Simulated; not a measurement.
# Yb2Tl2, PBE: a self-consistent calculation at fixed positions

Program: an electronic-structure code (development build), plane waves with its own PAW datasets. The cell is strained, with displaced atoms. It was generated, and needn't be a real material.

## Input

Lengths are in Å, energies in eV and positions fractional. Keys for the starting density, mixing and convergence are left out.

```yaml
crystal:
  lattice:
    - [3.74734, -0.069291, -3.842096]
    - [-0.011254, 3.777359, 0.058037]
    - [3.832846, 0.046783, 3.927603]
  atoms:
    - { symbol: Yb, position: [0.013484, 0.484088, 0.485059] }
    - { symbol: Yb, position: [0.52796, 0.470298, 0.999944] }
    - { symbol: Tl, position: [0.047477, 0.974128, 0.02057] }
    - { symbol: Tl, position: [0.4861, 0.034588, 0.557506] }
kpoints:
  mp_grid: { grid: [4, 5, 4], shift: [0.0, 0.5, 0.5] }
magnetization:
  spin_polarized: false
scf:
  occupations: { method: fermi_dirac }
  lower_state_search: "off"
hamiltonian:
  pseudopotentials: { kind: paw }
  xc: pbe
basis:
  ecutwfc: 420
```

## Result

- Free energy: -50479.7511 eV per cell, -12619.9378 eV per atom (its zero depends on the PAW datasets)
- Energy extrapolated to zero smearing: -50479.6625 eV per cell
- Valence electrons: 74
- k-points at the start of the run: 40
- Spin: not polarised

Electrons near each atom are the smooth valence density's integral over a sphere (radii in Å: Yb 1.40, Tl 1.40). The spheres may overlap, only waves up to 11 Å⁻¹ are summed, and the values aren't ionic charges.

| Atom | Electrons |
|---|---|
| Yb 1 | 22.02 |
| Yb 2 | 22.04 |
| Tl 3 | 11.40 |
| Tl 4 | 11.41 |

Long-wave Fourier components of the smooth valence density, as its integral over the cell times exp(-iG·r), in electrons:

| h k l | d, Å | Re | Im |
|---|---|---|---|
| 0 0 1 | 5.486 | 0.69 | 0.43 |
| 1 0 0 | 5.364 | -0.18 | -2.13 |
| 1 0 -1 | 3.883 | -20.2 | 8.95 |
| 1 0 1 | 3.789 | -20.6 | -2.86 |
| 0 1 0 | 3.776 | -19.7 | -5.74 |
| 0 1 1 | 3.135 | 1.17 | 4.29 |
| 1 -1 0 | 3.126 | -1.22 | -8.21 |
| 0 1 -1 | 3.086 | 0.05 | -1.94 |
| 1 1 0 | 3.051 | -0.01 | -0.06 |
| 1 -1 -1 | 2.749 | 40.2 | -7.99 |
| 0 0 2 | 2.743 | 41.5 | -2.77 |
| 1 -1 1 | 2.683 | 40.6 | -10.5 |
| 2 0 0 | 2.682 | 40.4 | -10.2 |
| 1 1 -1 | 2.667 | 42.2 | 0.29 |

This state isn't known to be the ground state.
